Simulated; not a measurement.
# YBaFe2O4, r2SCAN +U: a self-consistent calculation at fixed positions

Program: an electronic-structure code (development build), plane waves with its own PAW datasets. The cell is a crystal's, with a point defect. It was generated, and needn't be a real material.

## Input

Lengths are in Å, energies in eV and positions fractional. Keys for the starting density, mixing and convergence are left out.

```yaml
crystal:
  lattice:
    - [4.06313, -0.016428, 0.007331]
    - [-0.016345, 3.989599, 0.063743]
    - [0.0141, 0.123223, 7.689265]
  atoms:
    - { symbol: "Y", position: [0.040722, 0.035874, 0.514434] }
    - { symbol: Ba, position: [0.005737, 0.955342, 0.98913] }
    - { symbol: Fe, position: [0.538621, 0.535742, 0.252445], spin: 4.0 }
    - { symbol: Fe, position: [0.530004, 0.53947, 0.700748], spin: 4.0 }
    - { symbol: O, position: [0.522733, 0.520925, 0.99198] }
    - { symbol: O, position: [0.434057, 0.020986, 0.27733] }
    - { symbol: O, position: [0.98107, 0.468521, 0.293698] }
    - { symbol: O, position: [0.007428, 0.47846, 0.701669] }
kpoints:
  mp_grid: { grid: [5, 5, 3], shift: [0.5, 0.5, 0.5] }
magnetization:
  spin_polarized: true
scf:
  occupations: { method: fermi_dirac }
hamiltonian:
  pseudopotentials: { kind: paw }
  xc: r2scan
  hubbard:
    projectors: all-electron-ortho-atomic
    sites: [{ species: Fe, l: d, u: 2.32, j: 0.52 }]
basis:
  ecutwfc: 500
```

## Result

- Free energy: -21074.8014 eV per cell, -2634.3502 eV per atom (its zero depends on the PAW datasets)
- Energy extrapolated to zero smearing: -21074.7740 eV per cell
- Valence electrons: 77
- k-points at the start of the run: 38
- Spin: collinear
- Total spin moment of the cell: about 7.8 μB

Electrons near each atom are the smooth valence density's integral over a sphere (radii in Å: Y 1.40, Ba 1.40, Fe 1.40, O 0.95). The spheres may overlap, only waves up to 11 Å⁻¹ are summed, and the values aren't ionic charges. The spin moments are the program's own, from other spheres that don't overlap.

| Atom | Electrons | Spin moment, μB |
|---|---|---|
| Y 1 | 8.76 | -0.05 |
| Ba 2 | 7.38 | -0.01 |
| Fe 3 | 15.70 | 3.64 |
| Fe 4 | 15.33 | 3.07 |
| O 5 | 5.66 | 0.17 |
| O 6 | 5.67 | 0.20 |
| O 7 | 5.70 | 0.21 |
| O 8 | 5.69 | 0.05 |

Long-wave Fourier components of the smooth valence density, as its integral over the cell times exp(-iG·r), in electrons:

| h k l | d, Å | Re | Im |
|---|---|---|---|
| 0 0 1 | 7.686 | -4.48 | -4.77 |
| 1 0 0 | 4.063 | -13.0 | 2.61 |
| 0 1 0 | 3.988 | -23.5 | 4.18 |
| 0 0 2 | 3.843 | -19.6 | -5.52 |
| 1 0 1 | 3.598 | -4.87 | 6.87 |
| 0 1 1 | 3.587 | -2.02 | -0.80 |
| 1 0 -1 | 3.586 | -4.11 | -3.62 |
| 0 1 -1 | 3.494 | 0.19 | 6.53 |
| 1 -1 0 | 2.858 | 21.6 | -1.84 |
| 1 1 0 | 2.834 | 18.3 | -15.3 |
| 0 1 2 | 2.813 | 26.7 | 4.04 |
| 1 0 2 | 2.797 | 19.9 | 0.00 |
| 1 0 -2 | 2.787 | 17.8 | -7.17 |
| 0 1 -2 | 2.724 | 23.2 | -8.88 |

This state isn't known to be the ground state.
